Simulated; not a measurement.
# Ni2Y2Si2, r2SCAN: a self-consistent calculation at fixed positions

Program: an electronic-structure code (development build), plane waves with its own PAW datasets. The cell is a known structure type with other elements put in, then strained and with its atoms displaced. It was generated, and needn't be a real material.

## Input

Lengths are in Å, energies in eV and positions fractional. Keys for the starting density, mixing and convergence are left out.

```yaml
crystal:
  lattice:
    - [4.108139, 0.019103, 0.035826]
    - [-2.037526, 3.572625, -0.018714]
    - [0.064344, -0.001662, 7.375023]
  atoms:
    - { symbol: Ni, position: [0.329877, 0.657184, 0.252836] }
    - { symbol: Ni, position: [0.612842, 0.313952, 0.737255] }
    - { symbol: "Y", position: [0.010307, 0.043113, 0.957263] }
    - { symbol: "Y", position: [0.972161, 0.00245, 0.493968] }
    - { symbol: Si, position: [0.357247, 0.701542, 0.754867] }
    - { symbol: Si, position: [0.680864, 0.373903, 0.265681] }
kpoints:
  mp_grid: { grid: [5, 5, 3], shift: [0.0, 0.5, 0.5] }
magnetization:
  spin_polarized: false
scf:
  occupations: { method: fermi_dirac, width: 0.0237 }
  lower_state_search: "off"
hamiltonian:
  pseudopotentials: { kind: paw }
  xc: r2scan
basis:
  ecutwfc: 500
```

## Result

- Free energy: -20692.1628 eV per cell, -3448.6938 eV per atom (its zero depends on the PAW datasets)
- Energy extrapolated to zero smearing: -20692.1562 eV per cell
- Valence electrons: 66
- k-points at the start of the run: 38
- Spin: not polarised

Electrons near each atom are the smooth valence density's integral over a sphere (radii in Å: Ni 1.38, Y 1.40, Si 1.40). The spheres may overlap, only waves up to 11 Å⁻¹ are summed, and the values aren't ionic charges.

| Atom | Electrons |
|---|---|
| Ni 1 | 17.79 |
| Ni 2 | 17.98 |
| Y 3 | 8.92 |
| Y 4 | 8.92 |
| Si 5 | 3.71 |
| Si 6 | 3.50 |

Long-wave Fourier components of the smooth valence density, as its integral over the cell times exp(-iG·r), in electrons:

| h k l | d, Å | Re | Im |
|---|---|---|---|
| 0 0 1 | 7.374 | -2.24 | 2.13 |
| 0 0 2 | 3.687 | -21.1 | 2.52 |
| 0 1 0 | 3.582 | -3.19 | -2.64 |
| 1 0 0 | 3.578 | -7.58 | -2.45 |
| 1 -1 0 | 3.549 | -0.52 | 1.31 |
| 1 0 1 | 3.238 | -18.3 | -4.96 |
| 0 1 -1 | 3.223 | -22.7 | -4.50 |
| 0 1 1 | 3.221 | 23.2 | 3.69 |
| 1 -1 1 | 3.217 | 23.6 | 4.36 |
| 1 0 -1 | 3.200 | 20.0 | 0.91 |
| 1 -1 -1 | 3.179 | -23.0 | -2.22 |
| 1 0 2 | 2.587 | 25.8 | 7.16 |
| 1 -1 2 | 2.577 | 15.2 | 5.10 |
| 0 1 -2 | 2.570 | 21.7 | -3.07 |

This state isn't known to be the ground state.
